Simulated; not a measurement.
# Al4Ag4Te8, a composed functional: a self-consistent calculation at fixed positions

Program: an electronic-structure code (development build), plane waves with its own PAW datasets. The cell is a slab in vacuum. It was generated, and needn't be a real material.

## Input

Lengths are in Å, energies in eV and positions fractional. Keys for the starting density, mixing and convergence are left out.

```yaml
crystal:
  lattice:
    - [6.307617, 0.0, 0.0]
    - [3.167823, -6.75323, 0.0]
    - [0.0, 0.0, 21.677779]
  atoms:
    - { symbol: Al, position: [0.462, 0.078174, 0.048529] }
    - { symbol: Al, position: [0.232237, 0.52525, 0.310374] }
    - { symbol: Al, position: [0.149442, 0.699397, 0.113791] }
    - { symbol: Al, position: [0.933458, 0.129292, 0.374117] }
    - { symbol: Ag, position: [0.842305, 0.29555, 0.174784] }
    - { symbol: Ag, position: [0.630038, 0.72676, 0.439172] }
    - { symbol: Ag, position: [0.538054, 0.90629, 0.248349] }
    - { symbol: Ag, position: [0.344911, 0.341803, 0.505527] }
    - { symbol: Te, position: [0.954111, 0.592021, 0.211398] }
    - { symbol: Te, position: [0.742412, 0.057369, 0.473232] }
    - { symbol: Te, position: [0.259927, 0.988031, 0.143499] }
    - { symbol: Te, position: [0.03268, 0.428397, 0.400844] }
    - { symbol: Te, position: [0.531972, 0.388561, 0.080134] }
    - { symbol: Te, position: [0.332251, 0.823845, 0.343583] }
    - { symbol: Te, position: [0.877501, 0.771075, 0.018063] }
    - { symbol: Te, position: [0.647403, 0.214686, 0.281542] }
kpoints:
  mp_grid: { grid: [3, 3, 1], shift: [0.5, 0.0, 0.0] }
magnetization:
  spin_polarized: false
scf:
  occupations: { method: fermi_dirac }
  lower_state_search: "off"
hamiltonian:
  pseudopotentials: { kind: paw }
  xc: { exchange: { rpw86: 0.52, pbe: 0.48 }, correlation: lda }
basis:
  ecutwfc: 420
```

## Result

- Free energy: -89431.3477 eV per cell, -5589.4592 eV per atom (its zero depends on the PAW datasets)
- Energy extrapolated to zero smearing: -89431.3306 eV per cell
- Valence electrons: 216
- k-points at the start of the run: 5
- Spin: not polarised

Electrons near each atom are the smooth valence density's integral over a sphere (radii in Å: Al 1.40, Ag 1.40, Te 1.40). The spheres may overlap, only waves up to 11 Å⁻¹ are summed, and the values aren't ionic charges.

| Atom | Electrons |
|---|---|
| Al 1 | 1.87 |
| Al 2 | 2.04 |
| Al 3 | 2.07 |
| Al 4 | 2.11 |
| Ag 5 | 18.12 |
| Ag 6 | 18.02 |
| Ag 7 | 18.13 |
| Ag 8 | 17.95 |
| Te 9 | 14.24 |
| Te 10 | 14.18 |
| Te 11 | 14.26 |
| Te 12 | 14.27 |
| Te 13 | 14.21 |
| Te 14 | 14.28 |
| Te 15 | 14.14 |
| Te 16 | 14.26 |

Long-wave Fourier components of the smooth valence density, as its integral over the cell times exp(-iG·r), in electrons:

| h k l | d, Å | Re | Im |
|---|---|---|---|
| 0 0 1 | 21.678 | -22.8 | -127 |
| 0 0 2 | 10.839 | 8.42 | -2.29 |
| 0 0 3 | 7.226 | -33.3 | -24.2 |
| 0 1 0 | 6.753 | 1.43 | -3.10 |
| 0 1 1 | 6.448 | 1.85 | 0.47 |
| 0 1 -1 | 6.448 | 1.87 | 13.0 |
| 0 1 2 | 5.732 | -35.2 | 2.28 |
| 0 1 -2 | 5.732 | 8.44 | -1.70 |
| 1 1 0 | 5.720 | -22.2 | 3.37 |
| 1 0 0 | 5.711 | -20.3 | 26.1 |
| 1 1 1 | 5.530 | -2.73 | 3.52 |
| 1 1 -1 | 5.530 | 40.4 | -12.7 |
| 1 0 1 | 5.522 | 34.0 | 15.0 |
| 1 0 -1 | 5.522 | 1.58 | -4.61 |

This state isn't known to be the ground state.
